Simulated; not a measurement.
# O6Cr2, PBE: a self-consistent calculation at fixed positions

Program: an electronic-structure code (development build), plane waves with its own PAW datasets. The cell is strained, with displaced atoms. It was generated, and needn't be a real material.

## Input

Lengths are in Å, energies in eV and positions fractional. Keys for the starting density, mixing and convergence are left out.

```yaml
crystal:
  lattice:
    - [2.39104221, 4.27478116, 0.01925557]
    - [2.35824694, -4.256427, -0.01594996]
    - [-0.0039641, -0.02362807, -5.68779926]
  atoms:
    - { symbol: O, position: [0.14809029, 0.46722264, 0.75350742] }
    - { symbol: O, position: [0.45580927, 0.13856168, 0.249705] }
    - { symbol: Cr, position: [0.89076082, 0.09759201, 0.75385913] }
    - { symbol: Cr, position: [0.0870243, 0.89643408, 0.24968809] }
    - { symbol: O, position: [0.86968512, 0.86927285, 0.0024087] }
    - { symbol: O, position: [0.85683177, 0.86869444, 0.49836722] }
    - { symbol: O, position: [0.657115, 0.20124267, 0.75343087] }
    - { symbol: O, position: [0.21774967, 0.66291721, 0.23413418] }
kpoints:
  mp_grid: { grid: [4, 4, 3], shift: [0.5, 0.5, 0.5] }
magnetization:
  spin_polarized: false
scf:
  occupations: { method: fermi_dirac }
  lower_state_search: "off"
hamiltonian:
  pseudopotentials: { kind: paw }
  xc: pbe
basis:
  ecutwfc: 420
```

## Result

- Free energy: -10154.8081 eV per cell, -1269.3510 eV per atom (its zero depends on the PAW datasets)
- Energy extrapolated to zero smearing: -10154.8050 eV per cell
- Valence electrons: 64
- k-points at the start of the run: 24
- Spin: not polarised

Electrons near each atom are the smooth valence density's integral over a sphere (radii in Å: O 0.95, Cr 1.40). The spheres may overlap, only waves up to 11 Å⁻¹ are summed, and the values aren't ionic charges.

| Atom | Electrons |
|---|---|
| O 1 | 5.69 |
| O 2 | 5.71 |
| Cr 3 | 17.10 |
| Cr 4 | 16.77 |
| O 5 | 5.76 |
| O 6 | 5.70 |
| O 7 | 5.86 |
| O 8 | 5.67 |

Long-wave Fourier components of the smooth valence density, as its integral over the cell times exp(-iG·r), in electrons:

| h k l | d, Å | Re | Im |
|---|---|---|---|
| 0 0 1 | 5.688 | 1.11 | -0.15 |
| 1 -1 0 | 4.265 | 3.17 | 1.06 |
| 1 0 0 | 4.163 | 20.6 | 2.75 |
| 0 1 0 | 4.136 | 21.5 | 2.43 |
| 1 -1 -1 | 3.426 | 23.9 | 1.28 |
| 1 -1 1 | 3.399 | -24.9 | -1.18 |
| 1 0 -1 | 3.368 | 17.8 | -3.54 |
| 1 0 1 | 3.351 | -16.6 | 2.38 |
| 0 1 1 | 3.350 | 17.4 | -3.52 |
| 0 1 -1 | 3.341 | -17.5 | 3.80 |
| 0 0 2 | 2.844 | -26.0 | -0.14 |
| 2 -1 0 | 2.448 | 5.62 | 13.5 |
| 1 -2 0 | 2.432 | 5.57 | -13.8 |
| 1 -1 -2 | 2.375 | 12.8 | -0.71 |

This state isn't known to be the ground state.
